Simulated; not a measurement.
# TlK, r2SCAN: a self-consistent calculation at fixed positions

Program: an electronic-structure code (development build), plane waves with its own PAW datasets. The cell is a known structure type with other elements put in, at an estimated volume. It was generated, and needn't be a real material.

## Input

Lengths are in Å, energies in eV and positions fractional. Keys for the starting density, mixing and convergence are left out.

```yaml
crystal:
  lattice:
    - [4.088248, 0.0, 0.0]
    - [0.0, 4.088248, 0.0]
    - [0.0, 0.0, 4.088248]
  atoms:
    - { symbol: Tl, position: [0.0, 0.0, 0.0] }
    - { symbol: K, position: [0.5, 0.5, 0.5] }
kpoints:
  mp_grid: { grid: [5, 5, 5], shift: [0.5, 0.5, 0.5] }
magnetization:
  spin_polarized: false
scf:
  occupations: { method: fermi_dirac }
  lower_state_search: "off"
hamiltonian:
  pseudopotentials: { kind: paw }
  xc: r2scan
basis:
  ecutwfc: 500
```

## Result

- Free energy: -13001.0525 eV per cell, -6500.5262 eV per atom (its zero depends on the PAW datasets)
- Energy extrapolated to zero smearing: -13001.0312 eV per cell
- Valence electrons: 22
- k-points at the start of the run: 10
- Spin: not polarised

Electrons near each atom are the smooth valence density's integral over a sphere (radii in Å: Tl 1.40, K 1.40). The spheres may overlap, only waves up to 11 Å⁻¹ are summed, and the values aren't ionic charges.

| Atom | Electrons |
|---|---|
| Tl 1 | 11.26 |
| K 2 | 7.87 |

Long-wave Fourier components of the smooth valence density, as the integral over the cell of the density times exp(-iG·r), in electrons:

| h k l | d, Å | Re | Im |
|---|---|---|---|
| 0 0 1 | 4.088 | 2.77 | 0.00 |
| 0 1 0 | 4.088 | 2.77 | 0.00 |
| 1 0 0 | 4.088 | 2.77 | 0.00 |
| 0 1 1 | 2.891 | 11.5 | 0.00 |
| 0 1 -1 | 2.891 | 11.5 | 0.00 |
| 1 0 1 | 2.891 | 11.5 | 0.00 |
| 1 0 -1 | 2.891 | 11.5 | 0.00 |
| 1 1 0 | 2.891 | 11.5 | 0.00 |
| 1 -1 0 | 2.891 | 11.5 | 0.00 |
| 1 1 1 | 2.360 | 1.14 | 0.00 |
| 1 1 -1 | 2.360 | 1.14 | 0.00 |
| 1 -1 1 | 2.360 | 1.14 | 0.00 |
| 1 -1 -1 | 2.360 | 1.14 | 0.00 |
| 0 0 2 | 2.044 | 7.07 | 0.00 |

This state isn't known to be the ground state.
